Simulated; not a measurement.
# Re2F6Sn2Hf2Pd2, r2SCAN: a self-consistent calculation at fixed positions

Program: an electronic-structure code (development build), plane waves with its own PAW datasets. The cell is a stack of two films. It was generated, and needn't be a real material.

## Input

Lengths are in Å, energies in eV and positions fractional. Keys for the starting density, mixing and convergence are left out.

```yaml
crystal:
  lattice:
    - [4.852112, 0.021435, -0.030899]
    - [0.02056, 4.643038, 0.005185]
    - [-0.070281, 0.012295, 10.958187]
  atoms:
    - { symbol: Re, position: [0.422563, 0.459103, 0.079776] }
    - { symbol: Re, position: [0.926531, 0.982479, 0.225143] }
    - { symbol: F, position: [0.772299, 0.232596, 0.075072] }
    - { symbol: F, position: [0.10075, 0.733133, 0.075277] }
    - { symbol: F, position: [0.755699, 0.205013, 0.375724] }
    - { symbol: F, position: [0.615562, 0.735675, 0.232523] }
    - { symbol: F, position: [0.242524, 0.191251, 0.240928] }
    - { symbol: F, position: [0.09688, 0.749456, 0.375522] }
    - { symbol: Sn, position: [0.441164, 0.409454, 0.522952] }
    - { symbol: Sn, position: [0.909607, 0.943534, 0.770524] }
    - { symbol: Hf, position: [0.914128, 0.918504, 0.526616] }
    - { symbol: Hf, position: [0.412803, 0.413943, 0.775221] }
    - { symbol: Pd, position: [0.917894, 0.432479, 0.642464] }
    - { symbol: Pd, position: [0.431636, 0.914725, 0.905912] }
kpoints:
  mp_grid: { grid: [4, 4, 2], shift: [0.5, 0.0, 0.0] }
magnetization:
  spin_polarized: false
scf:
  occupations: { method: fermi_dirac }
  lower_state_search: "off"
hamiltonian:
  pseudopotentials: { kind: paw }
  xc: r2scan
total_charge: 1
basis:
  ecutwfc: 500
```

## Result

- Free energy: -84140.7100 eV per cell, -6010.0507 eV per atom (its zero depends on the PAW datasets)
- Energy extrapolated to zero smearing: -84140.4838 eV per cell
- Valence electrons: 187
- k-points at the start of the run: 16
- Spin: not polarised

Electrons near each atom are the smooth valence density's integral over a sphere (radii in Å: Re 1.40, F 0.96, Sn 1.40, Hf 1.40, Pd 1.40). The spheres may overlap, only waves up to 11 Å⁻¹ are summed, and the values aren't ionic charges.

| Atom | Electrons |
|---|---|
| Re 1 | 13.30 |
| Re 2 | 13.87 |
| F 3 | 6.73 |
| F 4 | 6.72 |
| F 5 | 6.73 |
| F 6 | 6.75 |
| F 7 | 6.79 |
| F 8 | 6.76 |
| Sn 9 | 12.24 |
| Sn 10 | 12.35 |
| Hf 11 | 23.94 |
| Hf 12 | 23.76 |
| Pd 13 | 17.65 |
| Pd 14 | 17.23 |

Long-wave Fourier components of the smooth valence density, as its integral over the cell times exp(-iG·r), in electrons:

| h k l | d, Å | Re | Im |
|---|---|---|---|
| 0 0 1 | 10.957 | -10.3 | 16.8 |
| 0 0 2 | 5.479 | -7.72 | -15.1 |
| 1 0 0 | 4.852 | 5.53 | 5.78 |
| 0 1 0 | 4.643 | 4.20 | -2.09 |
| 1 0 -1 | 4.457 | -39.7 | -8.87 |
| 1 0 1 | 4.415 | -29.7 | -32.6 |
| 0 1 1 | 4.279 | 6.12 | -15.8 |
| 0 1 -1 | 4.271 | -7.89 | 19.8 |
| 1 0 -2 | 3.655 | -10.2 | 26.8 |
| 0 0 3 | 3.652 | -24.8 | -3.20 |
| 1 0 2 | 3.609 | 15.4 | -18.3 |
| 0 1 2 | 3.546 | -2.17 | 33.4 |
| 0 1 -2 | 3.538 | 15.4 | -10.8 |
| 1 1 0 | 3.369 | 36.7 | 41.0 |

This state isn't known to be the ground state.
